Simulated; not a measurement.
# I2Pb2Ba2, PBE: a self-consistent calculation at fixed positions

Program: an electronic-structure code (development build), plane waves with its own PAW datasets. The cell is a known structure type with other elements put in, at an estimated volume. It was generated, and needn't be a real material.

## Input

Lengths are in Å, energies in eV and positions fractional. Keys for the starting density, mixing and convergence are left out.

```yaml
crystal:
  lattice:
    - [5.347252, 0.0, 0.0]
    - [-2.673626, 4.630859, 0.0]
    - [0.0, 0.0, 10.828158]
  atoms:
    - { symbol: I, position: [0.3333, 0.6667, 0.75] }
    - { symbol: I, position: [0.6666, 0.3333, 0.25] }
    - { symbol: Pb, position: [0.3333, 0.6667, 0.25] }
    - { symbol: Pb, position: [0.6666, 0.3333, 0.75] }
    - { symbol: Ba, position: [0.0, 0.0, 0.0] }
    - { symbol: Ba, position: [0.0, 0.0, 0.5] }
kpoints:
  mp_grid: { grid: [4, 4, 2], shift: [0.0, 0.0, 0.5] }
magnetization:
  spin_polarized: false
scf:
  occupations: { method: methfessel_paxton, width: 0.1408 }
  lower_state_search: "off"
hamiltonian:
  pseudopotentials: { kind: paw }
  xc: pbe
basis:
  ecutwfc: 420
```

## Result

- Free energy: -50739.9759 eV per cell, -8456.6627 eV per atom (its zero depends on the PAW datasets)
- Energy extrapolated to zero smearing: -50739.9744 eV per cell
- Valence electrons: 82
- k-points at the start of the run: 7
- Spin: not polarised

Electrons near each atom are the smooth valence density's integral over a sphere (radii in Å: I 1.40, Pb 1.40, Ba 1.40). The spheres may overlap, only waves up to 11 Å⁻¹ are summed, and the values aren't ionic charges.

| Atom | Electrons |
|---|---|
| I 1 | 15.09 |
| I 2 | 15.09 |
| Pb 3 | 12.01 |
| Pb 4 | 12.01 |
| Ba 5 | 7.29 |
| Ba 6 | 7.29 |

Long-wave Fourier components of the smooth valence density, as its integral over the cell times exp(-iG·r), in electrons:

| h k l | d, Å | Re | Im |
|---|---|---|---|
| 0 0 2 | 5.414 | -37.4 | 0.00 |
| 0 1 0 | 4.631 | -12.1 | 0.00 |
| 1 0 0 | 4.631 | -12.1 | -0.01 |
| 1 -1 0 | 4.631 | -12.1 | -0.01 |
| 0 1 1 | 4.258 | -4.85 | 0.00 |
| 0 1 -1 | 4.258 | 4.85 | 0.00 |
| 1 0 1 | 4.258 | 4.85 | 0.00 |
| 1 0 -1 | 4.258 | -4.85 | 0.00 |
| 1 -1 1 | 4.258 | -4.85 | 0.00 |
| 1 -1 -1 | 4.258 | 4.85 | 0.00 |
| 0 1 2 | 3.519 | 28.7 | 0.00 |
| 0 1 -2 | 3.519 | 28.7 | 0.00 |
| 1 0 2 | 3.519 | 28.7 | 0.01 |
| 1 0 -2 | 3.519 | 28.7 | 0.01 |

This state isn't known to be the ground state.
